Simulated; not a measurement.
# Ge4Hf3O16, a composed functional: a self-consistent calculation at fixed positions

Program: an electronic-structure code (development build), plane waves with its own PAW datasets. The cell is a crystal's, with a point defect. It was generated, and needn't be a real material.

## Input

Lengths are in Å, energies in eV and positions fractional. Keys for the starting density, mixing and convergence are left out.

```yaml
crystal:
  lattice:
    - [-2.179369, 7.224256, 5.19386]
    - [4.912293, 0.153199, 0.043519]
    - [2.485767, 2.464224, -5.12995]
  atoms:
    - { symbol: Ge, position: [0.998449, 0.038141, 0.974071] }
    - { symbol: Ge, position: [0.507622, 0.993014, 0.47899] }
    - { symbol: Ge, position: [0.366231, 0.224142, 0.89702] }
    - { symbol: Ge, position: [0.864171, 0.237773, 0.396496] }
    - { symbol: Hf, position: [0.728644, 0.496366, 0.742993] }
    - { symbol: Hf, position: [0.146059, 0.708833, 0.631792] }
    - { symbol: Hf, position: [0.613337, 0.783116, 0.113233] }
    - { symbol: O, position: [0.138257, 0.341506, 0.958975] }
    - { symbol: O, position: [0.624767, 0.341641, 0.446037] }
    - { symbol: O, position: [0.057797, 0.130132, 0.387274] }
    - { symbol: O, position: [0.560336, 0.149412, 0.889817] }
    - { symbol: O, position: [0.473386, 0.822859, 0.316822] }
    - { symbol: O, position: [0.953873, 0.799329, 0.7705] }
    - { symbol: O, position: [0.311272, 0.535642, 0.633411] }
    - { symbol: O, position: [0.795436, 0.550014, 0.124158] }
    - { symbol: O, position: [0.232952, 0.862963, 0.912254] }
    - { symbol: O, position: [0.742755, 0.883467, 0.435559] }
    - { symbol: O, position: [0.323985, 0.154435, 0.449352] }
    - { symbol: O, position: [0.834525, 0.10179, 0.001692] }
    - { symbol: O, position: [0.39899, 0.430386, 0.08145] }
    - { symbol: O, position: [0.9426, 0.43039, 0.590287] }
    - { symbol: O, position: [0.10706, 0.722339, 0.279959] }
    - { symbol: O, position: [0.604308, 0.770119, 0.771983] }
kpoints:
  mp_grid: { grid: [2, 4, 3], shift: [0.0, 0.5, 0.5] }
magnetization:
  spin_polarized: false
scf:
  occupations: { method: fermi_dirac }
  lower_state_search: "off"
hamiltonian:
  pseudopotentials: { kind: paw }
  xc: { exchange: b88, correlation: pbe }
total_charge: -1
basis:
  ecutwfc: 420
```

## Result

- Free energy: -73575.6423 eV per cell, -3198.9410 eV per atom (its zero depends on the PAW datasets)
- Energy extrapolated to zero smearing: -73575.4394 eV per cell
- Valence electrons: 231
- k-points at the start of the run: 12
- Spin: not polarised

Electrons near each atom are the smooth valence density's integral over a sphere (radii in Å: Ge 1.40, Hf 1.40, O 0.95). The spheres may overlap, only waves up to 11 Å⁻¹ are summed, and the values aren't ionic charges.

| Atom | Electrons |
|---|---|
| Ge 1 | 14.42 |
| Ge 2 | 15.62 |
| Ge 3 | 14.30 |
| Ge 4 | 14.21 |
| Hf 5 | 24.24 |
| Hf 6 | 24.66 |
| Hf 7 | 24.53 |
| O 8 | 5.75 |
| O 9 | 5.81 |
| O 10 | 5.54 |
| O 11 | 5.95 |
| O 12 | 6.09 |
| O 13 | 5.66 |
| O 14 | 5.85 |
| O 15 | 5.75 |
| O 16 | 5.61 |
| O 17 | 5.84 |
| O 18 | 5.46 |
| O 19 | 5.90 |
| O 20 | 5.65 |
| O 21 | 5.82 |
| O 22 | 5.50 |
| O 23 | 5.89 |

Long-wave Fourier components of the smooth valence density, as its integral over the cell times exp(-iG·r), in electrons:

| h k l | d, Å | Re | Im |
|---|---|---|---|
| 1 0 0 | 8.803 | -6.59 | 20.5 |
| 0 0 1 | 5.579 | -0.56 | 24.0 |
| 1 0 -1 | 5.167 | -20.0 | -5.94 |
| 0 1 0 | 4.461 | 2.25 | 17.6 |
| 2 0 0 | 4.402 | -2.96 | -25.9 |
| 1 -1 -1 | 4.401 | 7.91 | 17.3 |
| 0 1 1 | 4.367 | 4.49 | -28.8 |
| 1 0 1 | 4.360 | 0.68 | 18.2 |
| 1 -1 0 | 4.188 | -5.97 | -4.52 |
| 2 0 -1 | 3.818 | -3.69 | 22.9 |
| 1 1 0 | 3.799 | -4.00 | -14.2 |
| 2 -1 -1 | 3.613 | 14.6 | -24.2 |
| 1 1 1 | 3.557 | -20.8 | 4.76 |
| 2 -1 0 | 3.341 | -15.7 | 4.72 |

This state isn't known to be the ground state.
